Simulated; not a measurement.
# B2, r2SCAN: a self-consistent calculation at fixed positions

Program: an electronic-structure code (development build), plane waves with its own PAW datasets. The system is an isolated atom, molecule or cluster in a periodic box.

## Input

Lengths are in Å, energies in eV and positions fractional. Keys for the starting density, mixing and convergence are left out.

```yaml
crystal:
  lattice:
    - [12.388503, 0.0, 0.0]
    - [0.0, 11.200648, 0.0]
    - [0.0, 0.0, 12.05515]
  atoms:
    - { symbol: B, position: [0.179388, 0.701197, 0.550072] }
    - { symbol: B, position: [0.317761, 0.808329, 0.502919] }
kpoints:
  mp_grid: { grid: [1, 1, 1], shift: [0.0, 0.0, 0.0] }
magnetization:
  spin_polarized: false
scf:
  occupations: { method: fermi_dirac }
  lower_state_search: "off"
hamiltonian:
  pseudopotentials: { kind: paw }
  xc: r2scan
basis:
  ecutwfc: 500
```

## Result

- Free energy: -302.1296 eV per cell, -151.0648 eV per atom (its zero depends on the PAW datasets)
- Energy extrapolated to zero smearing: -301.9680 eV per cell
- Valence electrons: 6
- k-points at the start of the run: 1
- Spin: not polarised

Electrons near each atom are the smooth valence density's integral over a sphere (radii in Å: B 1.15). The spheres may overlap, only waves up to 11 Å⁻¹ are summed, and the values aren't ionic charges.

| Atom | Electrons |
|---|---|
| B 1 | 1.97 |
| B 2 | 1.97 |

Long-wave Fourier components of the smooth valence density, as its integral over the cell times exp(-iG·r), in electrons:

| h k l | d, Å | Re | Im |
|---|---|---|---|
| 1 0 0 | 12.389 | 0.05 | -5.06 |
| 0 0 1 | 12.055 | -5.51 | 0.93 |
| 0 1 0 | 11.201 | 0.16 | 5.24 |
| 1 0 1 | 8.640 | 0.80 | 5.04 |
| 1 0 -1 | 8.640 | -0.76 | 4.27 |
| 1 1 0 | 8.308 | 3.59 | -0.08 |
| 1 -1 0 | 8.308 | -5.27 | -0.20 |
| 0 1 1 | 8.206 | -1.01 | -5.08 |
| 0 1 -1 | 8.206 | 0.62 | -4.54 |
| 1 1 1 | 6.841 | -3.86 | 0.73 |
| 1 1 -1 | 6.841 | -2.75 | -0.40 |
| 1 -1 1 | 6.841 | 4.96 | -0.64 |
| 1 -1 -1 | 6.841 | 4.73 | 0.99 |
| 2 0 0 | 6.194 | -2.89 | -0.05 |

This state isn't known to be the ground state.
